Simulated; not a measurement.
# I2Na2O4F3H, PBE: a self-consistent calculation at fixed positions

Program: an electronic-structure code (development build), plane waves with its own PAW datasets. The cell is a crystal's, with a point defect. It was generated, and needn't be a real material.

## Input

Lengths are in Å, energies in eV and positions fractional. Keys for the starting density, mixing and convergence are left out.

```yaml
crystal:
  lattice:
    - [3.495254, 3.531015, -0.074521]
    - [3.596811, -3.627758, 0.074761]
    - [-0.000254, 0.150858, -7.549802]
  atoms:
    - { symbol: I, position: [0.501783, 0.453378, 0.73376] }
    - { symbol: I, position: [0.434126, 0.51494, 0.258689] }
    - { symbol: Na, position: [0.008501, 0.998094, 0.974082] }
    - { symbol: Na, position: [0.010087, 0.055381, 0.506232] }
    - { symbol: O, position: [0.668415, 0.301301, 0.93982] }
    - { symbol: O, position: [0.295672, 0.682428, 0.430713] }
    - { symbol: O, position: [0.341512, 0.68218, 0.081062] }
    - { symbol: O, position: [0.657258, 0.319086, 0.570654] }
    - { symbol: F, position: [0.235054, 0.127198, 0.744087] }
    - { symbol: F, position: [0.723388, 0.805858, 0.273853] }
    - { symbol: H, position: [0.173462, 0.286139, 0.26214] }
    - { symbol: F, position: [0.822433, 0.778004, 0.762661] }
kpoints:
  mp_grid: { grid: [4, 4, 3], shift: [0.5, 0.5, 0.5] }
magnetization:
  spin_polarized: true
scf:
  occupations: { method: fermi_dirac, width: 0.015 }
hamiltonian:
  pseudopotentials: { kind: paw }
  xc: pbe
total_charge: -1
basis:
  ecutwfc: 420
```

## Result

- Free energy: -22694.2426 eV per cell, -1891.1869 eV per atom (its zero depends on the PAW datasets)
- Energy extrapolated to zero smearing: -22694.2422 eV per cell
- Valence electrons: 99
- k-points at the start of the run: 24
- Spin: collinear
- Total spin moment of the cell: about -1.0 μB

Electrons near each atom are the smooth valence density's integral over a sphere (radii in Å: I 1.40, Na 1.40, O 0.95, F 0.96, H 0.66). The spheres may overlap, only waves up to 11 Å⁻¹ are summed, and the values aren't ionic charges. The spin moments are the program's own, from other spheres that don't overlap.

| Atom | Electrons | Spin moment, μB |
|---|---|---|
| I 1 | 16.35 | -0.06 |
| I 2 | 16.69 | 0.00 |
| Na 3 | 8.42 | 0.00 |
| Na 4 | 8.37 | 0.00 |
| O 5 | 5.62 | -0.04 |
| O 6 | 5.93 | 0.00 |
| O 7 | 5.89 | 0.00 |
| O 8 | 6.08 | -0.07 |
| F 9 | 6.74 | -0.10 |
| F 10 | 6.73 | 0.00 |
| H 11 | 0.72 | -0.01 |
| F 12 | 6.69 | -0.11 |

Long-wave Fourier components of the smooth valence density, as its integral over the cell times exp(-iG·r), in electrons:

| h k l | d, Å | Re | Im |
|---|---|---|---|
| 0 0 1 | 7.545 | -3.22 | 7.09 |
| 0 1 0 | 5.107 | -12.1 | 1.74 |
| 1 0 0 | 4.967 | -17.5 | -1.50 |
| 0 1 -1 | 4.286 | -14.0 | -3.74 |
| 1 0 1 | 4.205 | -5.75 | 5.58 |
| 0 1 1 | 4.174 | 18.6 | 8.15 |
| 1 0 -1 | 4.095 | 7.88 | -3.10 |
| 0 0 2 | 3.772 | -14.8 | 2.27 |
| 1 -1 0 | 3.576 | 38.1 | 1.22 |
| 1 1 0 | 3.545 | 39.1 | 5.12 |
| 1 -1 1 | 3.284 | 21.3 | 5.53 |
| 1 1 1 | 3.209 | 1.20 | 0.10 |
| 1 1 -1 | 3.208 | -2.26 | 2.41 |
| 1 -1 -1 | 3.182 | -23.9 | -8.91 |

This state isn't known to be the ground state.
